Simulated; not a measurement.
# GaSe2Pb, HSE06: a self-consistent calculation at fixed positions

Program: an electronic-structure code (development build), plane waves with its own PAW datasets. The cell is a known structure type with other elements put in, at an estimated volume. It was generated, and needn't be a real material.

## Input

Lengths are in Å, energies in eV and positions fractional. Keys for the starting density, mixing and convergence are left out.

```yaml
crystal:
  lattice:
    - [3.450936, 0.0, 0.0]
    - [-1.725468, 2.988601, 0.0]
    - [0.0, 0.0, 9.379723]
  atoms:
    - { symbol: Ga, position: [0.3333, 0.6667, 0.5] }
    - { symbol: Se, position: [0.0, 0.0, 0.31] }
    - { symbol: Se, position: [0.0, 0.0, 0.69] }
    - { symbol: Pb, position: [0.0, 0.0, 0.0] }
kpoints:
  mp_grid: { grid: [4, 4, 1], shift: [0, 0, 0] }
magnetization:
  spin_polarized: false
scf:
  occupations: { method: fermi_dirac }
hamiltonian:
  pseudopotentials: { kind: paw }
  xc: hse06
basis:
  ecutwfc: 420
```

## Result

The hybrid ran on the mesh above. Its free energy and density were then corrected to a 6×6×2 mesh, by adding the change that a PBE run showed between the two meshes.

- Free energy: -26634.8790 eV per cell, -6658.7198 eV per atom (its zero depends on the PAW datasets)
- Valence electrons: 59
- k-points at the start of the run: 7
- Spin: not polarised

Electrons near each atom are the smooth valence density's integral over a sphere (radii in Å: Ga 1.40, Se 1.40, Pb 1.40). The spheres may overlap, only waves up to 11 Å⁻¹ are summed, and the values aren't ionic charges.

| Atom | Electrons |
|---|---|
| Ga 1 | 11.81 |
| Se 2 | 14.99 |
| Se 3 | 14.99 |
| Pb 4 | 11.92 |

Long-wave Fourier components of the smooth valence density, as its integral over the cell times exp(-iG·r), in electrons:

| h k l | d, Å | Re | Im |
|---|---|---|---|
| 0 0 1 | 9.380 | -10.7 | 0.00 |
| 0 0 2 | 4.690 | 1.60 | 0.00 |
| 0 0 3 | 3.127 | 19.0 | 0.00 |
| 1 0 0 | 2.989 | 24.6 | -7.80 |
| 0 1 0 | 2.989 | 24.6 | 7.80 |
| 1 -1 0 | 2.989 | 24.6 | 7.81 |
| 0 1 1 | 2.848 | 3.65 | -7.60 |
| 0 1 -1 | 2.848 | 3.65 | -7.60 |
| 1 0 1 | 2.848 | 3.65 | 7.60 |
| 1 0 -1 | 2.848 | 3.65 | 7.60 |
| 1 -1 1 | 2.848 | 3.65 | -7.59 |
| 1 -1 -1 | 2.848 | 3.65 | -7.59 |
| 1 0 2 | 2.520 | -11.9 | -7.07 |
| 1 0 -2 | 2.520 | -11.9 | -7.07 |

This state isn't known to be the ground state.
